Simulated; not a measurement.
# O8S2Li2K2, PBE: a self-consistent calculation at fixed positions

Program: an electronic-structure code (development build), plane waves with its own PAW datasets. The cell matches entry 1521953 of the Crystallography Open Database, at 1.015 times its volume per atom.

## Input

Lengths are in Å, energies in eV and positions fractional. Keys for the starting density, mixing and convergence are left out.

```yaml
crystal:
  lattice:
    - [5.167739, 0.0, 0.0]
    - [-2.58387, 4.475394, 0.0]
    - [0.0, 0.0, 8.677051]
  atoms:
    - { symbol: O, position: [0.5979, 0.9425, 0.9538] }
    - { symbol: O, position: [0.6554, 0.5979, 0.4538] }
    - { symbol: O, position: [0.0575, 0.6554, 0.9538] }
    - { symbol: O, position: [0.4021, 0.0575, 0.4538] }
    - { symbol: O, position: [0.3446, 0.4021, 0.9538] }
    - { symbol: O, position: [0.9425, 0.3446, 0.4538] }
    - { symbol: S, position: [0.3333, 0.6667, 0.9007] }
    - { symbol: S, position: [0.6666, 0.3333, 0.4007] }
    - { symbol: Li, position: [0.3333, 0.6667, 0.5134] }
    - { symbol: Li, position: [0.6666, 0.3333, 0.0134] }
    - { symbol: K, position: [0.0, 0.0, 0.1938] }
    - { symbol: K, position: [0.0, 0.0, 0.6938] }
    - { symbol: O, position: [0.3333, 0.6667, 0.731] }
    - { symbol: O, position: [0.6666, 0.3333, 0.231] }
kpoints:
  mp_grid: { grid: [4, 4, 2], shift: [0.0, 0.0, 0.0] }
magnetization:
  spin_polarized: false
scf:
  occupations: { method: fermi_dirac }
  lower_state_search: "off"
hamiltonian:
  pseudopotentials: { kind: paw }
  xc: pbe
basis:
  ecutwfc: 420
```

## Result

- Free energy: -9835.1978 eV per cell, -702.5141 eV per atom (its zero depends on the PAW datasets)
- Energy extrapolated to zero smearing: -9835.1978 eV per cell
- Valence electrons: 84
- k-points at the start of the run: 20
- Spin: not polarised

Electrons near each atom are the smooth valence density's integral over a sphere (radii in Å: O 0.95, S 1.32, Li 1.40, K 1.40). The spheres may overlap, only waves up to 11 Å⁻¹ are summed, and the values aren't ionic charges.

| Atom | Electrons |
|---|---|
| O 1 | 5.97 |
| O 2 | 5.97 |
| O 3 | 5.97 |
| O 4 | 5.97 |
| O 5 | 5.97 |
| O 6 | 5.97 |
| S 7 | 10.34 |
| S 8 | 10.34 |
| Li 9 | 3.71 |
| Li 10 | 3.71 |
| K 11 | 7.82 |
| K 12 | 7.82 |
| O 13 | 5.98 |
| O 14 | 5.98 |

Long-wave Fourier components of the smooth valence density, as its integral over the cell times exp(-iG·r), in electrons:

| h k l | d, Å | Re | Im |
|---|---|---|---|
| 0 1 0 | 4.475 | -2.74 | 0.00 |
| 1 -1 0 | 4.475 | -2.75 | 0.00 |
| 1 0 0 | 4.475 | -2.75 | 0.00 |
| 0 0 2 | 4.338 | 13.1 | 12.6 |
| 0 1 1 | 3.978 | -14.4 | 5.86 |
| 0 1 -1 | 3.978 | 14.4 | 5.86 |
| 1 -1 1 | 3.978 | -14.4 | 5.85 |
| 1 -1 -1 | 3.978 | 14.4 | 5.86 |
| 1 0 1 | 3.978 | 14.4 | -5.85 |
| 1 0 -1 | 3.978 | -14.4 | -5.86 |
| 0 1 2 | 3.115 | -9.47 | -9.81 |
| 0 1 -2 | 3.115 | -9.47 | 9.81 |
| 1 -1 2 | 3.115 | -9.47 | -9.81 |
| 1 -1 -2 | 3.115 | -9.47 | 9.81 |

This state isn't known to be the ground state.
